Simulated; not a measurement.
# Dy2Cs2Cd2Se6, r2SCAN: a self-consistent calculation at fixed positions

Program: an electronic-structure code (development build), plane waves with its own PAW datasets. The cell is strained, with displaced atoms. It was generated, and needn't be a real material.

## Input

Lengths are in Å, energies in eV and positions fractional. Keys for the starting density, mixing and convergence are left out.

```yaml
crystal:
  lattice:
    - [4.27931, -0.079502, -0.107823]
    - [2.287975, -8.092428, 0.000434]
    - [0.281709, 0.076108, -11.514017]
  atoms:
    - { symbol: Dy, position: [0.999968, 0.994863, 0.997199] }
    - { symbol: Dy, position: [0.001013, 0.998449, 0.496128] }
    - { symbol: Cs, position: [0.74546, 0.515829, 0.750918] }
    - { symbol: Cs, position: [0.258366, 0.48414, 0.251274] }
    - { symbol: Cd, position: [0.458291, 0.09216, 0.750381] }
    - { symbol: Cd, position: [0.564981, 0.913667, 0.247041] }
    - { symbol: Se, position: [0.369705, 0.241294, 0.955674] }
    - { symbol: Se, position: [0.62326, 0.75712, 0.453502] }
    - { symbol: Se, position: [0.611664, 0.76273, 0.046238] }
    - { symbol: Se, position: [0.35567, 0.242591, 0.553352] }
    - { symbol: Se, position: [0.044001, 0.882615, 0.755816] }
    - { symbol: Se, position: [0.94488, 0.121115, 0.252279] }
kpoints:
  mp_grid: { grid: [5, 3, 2], shift: [0.0, 0.0, 0.0] }
magnetization:
  spin_polarized: false
scf:
  occupations: { method: cold, width: 0.1721 }
  lower_state_search: standard
hamiltonian:
  pseudopotentials: { kind: paw }
  xc: r2scan
basis:
  ecutwfc: 500
```

## Result

- Free energy: -82022.0264 eV per cell, -6835.1689 eV per atom (its zero depends on the PAW datasets)
- Energy extrapolated to zero smearing: -82021.9509 eV per cell
- Valence electrons: 194
- k-points at the start of the run: 16
- Spin: not polarised

Electrons near each atom are the smooth valence density's integral over a sphere (radii in Å: Dy 1.40, Cs 1.40, Cd 1.40, Se 1.40). The spheres may overlap, only waves up to 11 Å⁻¹ are summed, and the values aren't ionic charges.

| Atom | Electrons |
|---|---|
| Dy 1 | 17.69 |
| Dy 2 | 17.67 |
| Cs 3 | 6.68 |
| Cs 4 | 6.68 |
| Cd 5 | 18.78 |
| Cd 6 | 18.75 |
| Se 7 | 15.04 |
| Se 8 | 15.04 |
| Se 9 | 15.06 |
| Se 10 | 15.05 |
| Se 11 | 15.09 |
| Se 12 | 15.08 |

Long-wave Fourier components of the smooth valence density, as the integral over the cell of the density times exp(-iG·r), in electrons:

| h k l | d, Å | Re | Im |
|---|---|---|---|
| 0 0 1 | 11.502 | 1.01 | 0.34 |
| 0 1 0 | 8.048 | 79.0 | -0.11 |
| 0 1 -1 | 6.640 | -14.0 | 1.10 |
| 0 1 1 | 6.549 | 16.4 | 0.46 |
| 0 0 2 | 5.751 | 4.97 | 1.21 |
| 0 1 -2 | 4.712 | -1.45 | 0.43 |
| 0 1 2 | 4.647 | -4.30 | 3.40 |
| 1 1 0 | 4.169 | -17.0 | 1.70 |
| 1 0 0 | 4.092 | -11.6 | 0.72 |
| 0 2 0 | 4.024 | 3.43 | 1.32 |
| 1 1 1 | 3.977 | -17.7 | 0.50 |
| 1 0 1 | 3.920 | 18.0 | -0.07 |
| 1 1 -1 | 3.864 | 19.0 | 1.86 |
| 0 0 3 | 3.834 | 0.00 | 0.39 |

This state isn't known to be the ground state. Spin polarisation was switched off, and a magnetic state may lie much lower.
